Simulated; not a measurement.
# Sn8Ru2Li2, PBE: a self-consistent calculation at fixed positions

Program: an electronic-structure code (development build), plane waves with its own PAW datasets. The cell is strained, with displaced atoms. It was generated, and needn't be a real material.

## Input

Lengths are in Å, energies in eV and positions fractional. Keys for the starting density, mixing and convergence are left out.

```yaml
crystal:
  lattice:
    - [-0.117853, 6.724682, 0.060608]
    - [6.478423, -0.117853, 0.217473]
    - [2.996984, 3.25233, -5.51024]
  atoms:
    - { symbol: Sn, position: [0.695646, 0.530891, 0.27962] }
    - { symbol: Sn, position: [0.526135, 0.029257, 0.254844] }
    - { symbol: Sn, position: [0.010431, 0.184126, 0.283525] }
    - { symbol: Sn, position: [0.207789, 0.705577, 0.253027] }
    - { symbol: Sn, position: [0.793733, 0.273888, 0.746556] }
    - { symbol: Sn, position: [0.9659, 0.786749, 0.725348] }
    - { symbol: Sn, position: [0.462352, 0.971375, 0.735565] }
    - { symbol: Sn, position: [0.306122, 0.490093, 0.721759] }
    - { symbol: Ru, position: [0.256138, 0.233326, 0.50483], spin: 2.0 }
    - { symbol: Ru, position: [0.735393, 0.748392, 0.510866], spin: 2.0 }
    - { symbol: Li, position: [0.989439, 0.968066, 0.018446] }
    - { symbol: Li, position: [0.498018, 0.484997, 0.008326] }
kpoints:
  mp_grid: { grid: [3, 3, 3], shift: [0.5, 0.0, 0.5] }
magnetization:
  spin_polarized: true
scf:
  occupations: { method: fermi_dirac }
hamiltonian:
  pseudopotentials: { kind: paw }
  xc: pbe
basis:
  ecutwfc: 420
```

## Result

- Free energy: -60362.6356 eV per cell, -5030.2196 eV per atom (its zero depends on the PAW datasets)
- Energy extrapolated to zero smearing: -60362.5628 eV per cell
- Valence electrons: 150
- k-points at the start of the run: 14
- Spin: collinear, with every site's spin moment under 0.01 μB

Electrons near each atom are the smooth valence density's integral over a sphere (radii in Å: Sn 1.40, Ru 1.40, Li 1.40). The spheres may overlap, only waves up to 11 Å⁻¹ are summed, and the values aren't ionic charges.

| Atom | Electrons |
|---|---|
| Sn 1 | 12.32 |
| Sn 2 | 12.32 |
| Sn 3 | 12.28 |
| Sn 4 | 12.25 |
| Sn 5 | 12.26 |
| Sn 6 | 12.31 |
| Sn 7 | 12.33 |
| Sn 8 | 12.30 |
| Ru 9 | 15.17 |
| Ru 10 | 15.28 |
| Li 11 | 2.93 |
| Li 12 | 2.91 |

Long-wave Fourier components of the smooth valence density, as its integral over the cell times exp(-iG·r), in electrons:

| h k l | d, Å | Re | Im |
|---|---|---|---|
| 1 0 0 | 5.824 | -3.36 | 1.00 |
| 0 1 0 | 5.777 | 3.54 | 2.19 |
| 1 0 1 | 5.723 | 0.32 | -0.14 |
| 0 0 1 | 5.639 | -32.9 | 1.04 |
| 0 1 1 | 5.455 | -0.57 | -0.51 |
| 1 -1 0 | 4.747 | 6.60 | -0.20 |
| 1 1 1 | 4.576 | 6.27 | 1.21 |
| 1 -1 1 | 3.695 | -20.8 | -0.54 |
| 1 1 0 | 3.663 | -11.9 | -0.45 |
| 1 -1 -1 | 3.571 | -19.0 | 0.17 |
| 1 1 2 | 3.453 | -12.4 | 1.01 |
| 2 0 1 | 3.360 | -8.06 | -1.50 |
| 0 1 -1 | 3.348 | 0.60 | 0.89 |
| 1 0 -1 | 3.309 | 0.20 | 0.18 |

This state isn't known to be the ground state.
